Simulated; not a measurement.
# Tm2Si2Al, PBE: a self-consistent calculation at fixed positions

Program: an electronic-structure code (development build), plane waves with its own PAW datasets. The cell is a known structure type with other elements put in, at an estimated volume. It was generated, and needn't be a real material.

## Input

Lengths are in Å, energies in eV and positions fractional. Keys for the starting density, mixing and convergence are left out.

```yaml
crystal:
  lattice:
    - [0.0, 0.0, 3.96860707]
    - [4.17393091, -2.8080798, 1.98430403]
    - [4.17393091, 2.8080798, -1.98430403]
  atoms:
    - { symbol: Tm, position: [0.5, 0.71113, 0.71113] }
    - { symbol: Tm, position: [0.5, 0.28887, 0.28887] }
    - { symbol: Si, position: [0.7893, 0.7107, 0.2893] }
    - { symbol: Si, position: [0.2107, 0.2893, 0.7107] }
    - { symbol: Al, position: [0.0, 0.0, 0.0] }
kpoints:
  mp_grid: { grid: [6, 4, 4], shift: [0.0, 0.5, 0.5] }
magnetization:
  spin_polarized: true
scf:
  occupations: { method: fermi_dirac }
hamiltonian:
  pseudopotentials: { kind: paw }
  xc: pbe
basis:
  ecutwfc: 420
```

## Result

- Free energy: -27635.0342 eV per cell, -5527.0068 eV per atom (its zero depends on the PAW datasets)
- Energy extrapolated to zero smearing: -27634.8067 eV per cell
- Valence electrons: 57
- k-points at the start of the run: 32
- Spin: collinear
- Total spin moment of the cell: about 2.9 μB

Electrons near each atom are the smooth valence density's integral over a sphere (radii in Å: Tm 1.40, Si 1.40, Al 1.40). The spheres may overlap, only waves up to 11 Å⁻¹ are summed, and the values aren't ionic charges. The spin moments are the program's own, from other spheres that don't overlap.

| Atom | Electrons | Spin moment, μB |
|---|---|---|
| Tm 1 | 20.97 | 1.47 |
| Tm 2 | 20.97 | 1.47 |
| Si 3 | 3.58 | 0.00 |
| Si 4 | 3.58 | 0.00 |
| Al 5 | 2.28 | -0.01 |

Long-wave Fourier components of the smooth valence density, as its integral over the cell times exp(-iG·r), in electrons:

| h k l | d, Å | Re | Im |
|---|---|---|---|
| 0 0 1 | 4.660 | -8.89 | 0.00 |
| 0 1 0 | 4.660 | -8.89 | 0.00 |
| 0 1 1 | 4.174 | -27.0 | 0.00 |
| 1 0 -1 | 3.584 | 5.92 | 0.00 |
| 1 1 0 | 3.584 | 5.92 | 0.00 |
| 1 1 -1 | 3.241 | -31.4 | 0.00 |
| 1 0 0 | 3.241 | -31.4 | 0.00 |
| 0 1 -1 | 2.808 | 28.9 | 0.00 |
| 1 0 -2 | 2.560 | 25.5 | 0.00 |
| 1 1 1 | 2.560 | 25.5 | 0.00 |
| 1 2 0 | 2.560 | 25.5 | 0.00 |
| 1 -1 -1 | 2.560 | 25.5 | 0.00 |
| 0 1 2 | 2.493 | 18.5 | 0.00 |
| 0 2 1 | 2.493 | 18.5 | 0.00 |

This state isn't known to be the ground state. An open f shell has many self-consistent states, and a run often ends in a higher one.
